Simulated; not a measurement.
# K2C2, PBE: a self-consistent calculation at fixed positions

Program: an electronic-structure code (development build), plane waves with its own PAW datasets. The cell is strained, with displaced atoms. It was generated, and needn't be a real material.

## Input

Lengths are in Å, energies in eV and positions fractional. Keys for the starting density, mixing and convergence are left out.

```yaml
crystal:
  lattice:
    - [-0.031417, 4.55708, 0.034468]
    - [3.833605, -2.305782, -0.015365]
    - [1.251547, 2.213211, -7.354623]
  atoms:
    - { symbol: K, position: [0.078381, 0.068014, 0.99607] }
    - { symbol: K, position: [0.039139, 0.521185, 0.499886] }
    - { symbol: C, position: [0.474813, 0.73508, 0.743626] }
    - { symbol: C, position: [0.474124, 0.241444, 0.283469] }
kpoints:
  mp_grid: { grid: [5, 5, 3], shift: [0.0, 0.5, 0.0] }
magnetization:
  spin_polarized: false
scf:
  occupations: { method: fermi_dirac }
  lower_state_search: "off"
hamiltonian:
  pseudopotentials: { kind: paw }
  xc: pbe
basis:
  ecutwfc: 420
```

## Result

- Free energy: -3566.0336 eV per cell, -891.5084 eV per atom (its zero depends on the PAW datasets)
- Energy extrapolated to zero smearing: -3565.8470 eV per cell
- Valence electrons: 26
- k-points at the start of the run: 38
- Spin: not polarised

Electrons near each atom are the smooth valence density's integral over a sphere (radii in Å: K 1.40, C 1.06). The spheres may overlap, only waves up to 11 Å⁻¹ are summed, and the values aren't ionic charges.

| Atom | Electrons |
|---|---|
| K 1 | 7.82 |
| K 2 | 7.84 |
| C 3 | 3.05 |
| C 4 | 3.04 |

Long-wave Fourier components of the smooth valence density, as its integral over the cell times exp(-iG·r), in electrons:

| h k l | d, Å | Re | Im |
|---|---|---|---|
| 0 0 1 | 7.372 | -0.98 | 0.27 |
| 1 -1 0 | 3.884 | 0.15 | 0.30 |
| 1 0 1 | 3.821 | 0.24 | -1.21 |
| 0 1 0 | 3.763 | -0.60 | -1.69 |
| 1 -1 1 | 3.695 | 6.34 | -0.91 |
| 0 0 2 | 3.686 | 6.58 | 1.20 |
| 1 0 0 | 3.684 | 5.54 | -5.12 |
| 0 1 1 | 3.607 | 5.82 | -3.00 |
| 1 -1 -1 | 3.226 | 15.4 | -0.26 |
| 1 0 2 | 3.160 | 14.4 | -3.57 |
| 0 1 -1 | 3.143 | 14.5 | -2.24 |
| 1 0 -1 | 2.941 | 0.02 | -1.11 |
| 1 -1 2 | 2.923 | 0.96 | 0.38 |
| 0 1 2 | 2.888 | 0.79 | -1.27 |

This state isn't known to be the ground state.
